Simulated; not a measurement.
# Cu2Ti4S8, a composed functional: a self-consistent calculation at fixed positions

Program: an electronic-structure code (development build), plane waves with its own PAW datasets. The cell is a slab in vacuum. It was generated, and needn't be a real material.

## Input

Lengths are in Å, energies in eV and positions fractional. Keys for the starting density, mixing and convergence are left out.

```yaml
crystal:
  lattice:
    - [6.896991, 0.0, 0.0]
    - [0.040843, -7.15125, 0.0]
    - [0.0, 0.0, 15.980674]
  atoms:
    - { symbol: Cu, position: [0.428853, 0.779853, 0.195321] }
    - { symbol: Cu, position: [0.907677, 0.787491, 0.043167] }
    - { symbol: Ti, position: [0.706978, 0.293263, 0.11406] }
    - { symbol: Ti, position: [0.935088, 0.532967, 0.276987] }
    - { symbol: Ti, position: [0.925752, 0.041498, 0.269741] }
    - { symbol: Ti, position: [0.20293, 0.335482, 0.127047] }
    - { symbol: S, position: [0.697076, 0.787638, 0.289493] }
    - { symbol: S, position: [0.911582, 0.040359, 0.140924] }
    - { symbol: S, position: [0.423149, 0.057028, 0.11094] }
    - { symbol: S, position: [0.715325, 0.281252, 0.280019] }
    - { symbol: S, position: [0.443918, 0.559686, 0.129532] }
    - { symbol: S, position: [0.196081, 0.276065, 0.273288] }
    - { symbol: S, position: [0.194535, 0.766324, 0.28231] }
    - { symbol: S, position: [0.926463, 0.493966, 0.105409] }
kpoints:
  mp_grid: { grid: [3, 3, 1], shift: [0.0, 0.0, 0.0] }
magnetization:
  spin_polarized: false
scf:
  occupations: { method: fermi_dirac }
  lower_state_search: "off"
hamiltonian:
  pseudopotentials: { kind: paw }
  xc: { exchange: { pbe: 0.51, b88: 0.49 }, correlation: lyp }
basis:
  ecutwfc: 420
```

## Result

- Free energy: -30520.4592 eV per cell, -2180.0328 eV per atom (its zero depends on the PAW datasets)
- Energy extrapolated to zero smearing: -30520.2896 eV per cell
- Valence electrons: 134
- k-points at the start of the run: 5
- Spin: not polarised

Electrons near each atom are the smooth valence density's integral over a sphere (radii in Å: Cu 1.40, Ti 1.40, S 1.32). The spheres may overlap, only waves up to 11 Å⁻¹ are summed, and the values aren't ionic charges.

| Atom | Electrons |
|---|---|
| Cu 1 | 19.26 |
| Cu 2 | 18.20 |
| Ti 3 | 11.11 |
| Ti 4 | 10.78 |
| Ti 5 | 11.29 |
| Ti 6 | 11.05 |
| S 7 | 5.34 |
| S 8 | 5.63 |
| S 9 | 5.28 |
| S 10 | 5.44 |
| S 11 | 5.78 |
| S 12 | 5.34 |
| S 13 | 5.39 |
| S 14 | 5.70 |

Long-wave Fourier components of the smooth valence density, as its integral over the cell times exp(-iG·r), in electrons:

| h k l | d, Å | Re | Im |
|---|---|---|---|
| 0 0 1 | 15.981 | 50.1 | -101 |
| 0 0 2 | 7.990 | -37.2 | -49.3 |
| 0 1 0 | 7.151 | -1.09 | 13.8 |
| 1 0 0 | 6.897 | 18.2 | 11.9 |
| 0 1 1 | 6.527 | 5.67 | 8.32 |
| 0 1 -1 | 6.527 | -7.28 | 5.69 |
| 1 0 1 | 6.332 | 9.94 | -2.14 |
| 1 0 -1 | 6.332 | 1.49 | 14.2 |
| 0 1 2 | 5.329 | -1.03 | 4.04 |
| 0 1 -2 | 5.329 | 0.63 | -1.89 |
| 0 0 3 | 5.327 | -8.95 | 1.14 |
| 1 0 2 | 5.221 | 3.49 | 14.8 |
| 1 0 -2 | 5.221 | 8.01 | -0.47 |
| 1 1 0 | 4.979 | -0.79 | 0.43 |

This state isn't known to be the ground state.
